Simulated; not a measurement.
# F6MgPd, a composed functional: a self-consistent calculation at fixed positions

Program: an electronic-structure code (development build), plane waves with its own PAW datasets. The cell is strained, with displaced atoms. It was generated, and needn't be a real material.

## Input

Lengths are in Å, energies in eV and positions fractional. Keys for the starting density, mixing and convergence are left out.

```yaml
crystal:
  lattice:
    - [2.503148, 4.352118, -0.011327]
    - [-2.546008, 4.376864, -0.006065]
    - [0.009538, -2.918721, 4.638364]
  atoms:
    - { symbol: F, position: [0.23112, 0.615951, 0.763812] }
    - { symbol: F, position: [0.889408, 0.208164, 0.752594] }
    - { symbol: F, position: [0.63134, 0.898294, 0.749408] }
    - { symbol: F, position: [0.723949, 0.411726, 0.229158] }
    - { symbol: F, position: [0.109331, 0.732956, 0.224277] }
    - { symbol: F, position: [0.353967, 0.114894, 0.225248] }
    - { symbol: Mg, position: [0.480436, 0.491247, 0.479522] }
    - { symbol: Pd, position: [0.979898, 0.018442, 0.990646] }
kpoints:
  mp_grid: { grid: [4, 4, 4], shift: [0.0, 0.0, 0.0] }
magnetization:
  spin_polarized: true
scf:
  occupations: { method: tetrahedron }
hamiltonian:
  pseudopotentials: { kind: paw }
  xc: { exchange: r2scan, correlation: pbe }
basis:
  ecutwfc: 500
```

## Result

- Free energy: -13770.9616 eV per cell, -1721.3702 eV per atom (its zero depends on the PAW datasets)
- Valence electrons: 70
- k-points at the start of the run: 36
- Spin: collinear, with every site's spin moment under 0.01 μB

Electrons near each atom are the smooth valence density's integral over a sphere (radii in Å: F 0.96, Mg 1.40, Pd 1.40). The spheres may overlap, only waves up to 11 Å⁻¹ are summed, and the values aren't ionic charges.

| Atom | Electrons |
|---|---|
| F 1 | 6.72 |
| F 2 | 6.85 |
| F 3 | 6.79 |
| F 4 | 6.73 |
| F 5 | 6.75 |
| F 6 | 6.79 |
| Mg 7 | 9.35 |
| Pd 8 | 18.38 |

Long-wave Fourier components of the smooth valence density, as its integral over the cell times exp(-iG·r), in electrons:

| h k l | d, Å | Re | Im |
|---|---|---|---|
| 0 0 1 | 4.633 | 9.73 | -0.12 |
| 0 1 0 | 4.185 | 6.39 | -1.30 |
| 1 1 -1 | 4.168 | 9.70 | -1.72 |
| 1 0 0 | 4.149 | 7.04 | 0.31 |
| 0 1 -1 | 3.711 | 22.7 | -5.83 |
| 1 0 -1 | 3.695 | 25.5 | -1.44 |
| 1 1 0 | 3.689 | 24.0 | 3.45 |
| 0 1 1 | 2.724 | 14.1 | 3.52 |
| 1 1 -2 | 2.724 | 14.4 | -3.68 |
| 1 0 1 | 2.710 | 12.6 | 3.78 |
| 1 2 -1 | 2.532 | -0.24 | -2.52 |
| 1 -1 0 | 2.525 | 4.69 | 2.48 |
| 2 1 -1 | 2.510 | 2.43 | 1.22 |
| 0 1 -2 | 2.348 | 2.49 | -0.73 |

This state isn't known to be the ground state.
